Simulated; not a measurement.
# P5Si5, r2SCAN: a self-consistent calculation at fixed positions

Program: an electronic-structure code (development build), plane waves with its own PAW datasets. The cell is a slab in vacuum. It was generated, and needn't be a real material.

## Input

Lengths are in Å, energies in eV and positions fractional. Keys for the starting density, mixing and convergence are left out.

```yaml
crystal:
  lattice:
    - [3.660851, 0.0, 0.0]
    - [1.827604, -3.168169, 0.0]
    - [0.0, 0.0, 26.320732]
  atoms:
    - { symbol: P, position: [0.290733, 0.312257, 0.013514] }
    - { symbol: P, position: [0.634866, 0.637434, 0.128339] }
    - { symbol: P, position: [0.990445, 0.959248, 0.246586] }
    - { symbol: P, position: [0.264376, 0.315046, 0.359693] }
    - { symbol: P, position: [0.623321, 0.600564, 0.464849] }
    - { symbol: Si, position: [0.338753, 0.244437, 0.094477] }
    - { symbol: Si, position: [0.612152, 0.601155, 0.210922] }
    - { symbol: Si, position: [0.979234, 0.962599, 0.32329] }
    - { symbol: Si, position: [0.270971, 0.29908, 0.43722] }
    - { symbol: Si, position: [0.614369, 0.638113, 0.554048] }
kpoints:
  mp_grid: { grid: [6, 6, 1], shift: [0.0, 0.0, 0.0] }
magnetization:
  spin_polarized: false
scf:
  occupations: { method: methfessel_paxton, width: 0.066 }
  lower_state_search: "off"
hamiltonian:
  pseudopotentials: { kind: paw }
  xc: r2scan
basis:
  ecutwfc: 500
```

## Result

- Free energy: -6985.4000 eV per cell, -698.5400 eV per atom (its zero depends on the PAW datasets)
- Energy extrapolated to zero smearing: -6985.3993 eV per cell
- Valence electrons: 45
- k-points at the start of the run: 20
- Spin: not polarised

Electrons near each atom are the smooth valence density's integral over a sphere (radii in Å: P 1.39, Si 1.40). The spheres may overlap, only waves up to 11 Å⁻¹ are summed, and the values aren't ionic charges.

| Atom | Electrons |
|---|---|
| P 1 | 4.14 |
| P 2 | 4.98 |
| P 3 | 5.10 |
| P 4 | 5.06 |
| P 5 | 4.96 |
| Si 6 | 3.78 |
| Si 7 | 3.72 |
| Si 8 | 3.88 |
| Si 9 | 4.06 |
| Si 10 | 2.77 |

Long-wave Fourier components of the smooth valence density, as its integral over the cell times exp(-iG·r), in electrons:

| h k l | d, Å | Re | Im |
|---|---|---|---|
| 0 0 1 | 26.321 | -4.36 | -23.5 |
| 0 0 2 | 13.160 | 4.53 | -0.99 |
| 0 0 3 | 8.774 | -1.57 | -4.82 |
| 0 0 4 | 6.580 | 2.00 | -1.55 |
| 0 0 5 | 5.264 | 0.21 | -1.48 |
| 0 0 6 | 4.387 | -0.25 | 0.60 |
| 0 0 7 | 3.760 | 1.30 | 0.31 |
| 0 0 8 | 3.290 | 2.74 | 4.70 |
| 1 0 0 | 3.171 | -2.78 | -1.38 |
| 1 1 0 | 3.169 | -2.08 | -1.96 |
| 0 1 0 | 3.168 | -3.31 | -0.89 |
| 1 0 1 | 3.148 | -0.80 | -1.71 |
| 1 0 -1 | 3.148 | 0.37 | -0.61 |
| 1 1 1 | 3.146 | -1.37 | 1.13 |

This state isn't known to be the ground state.
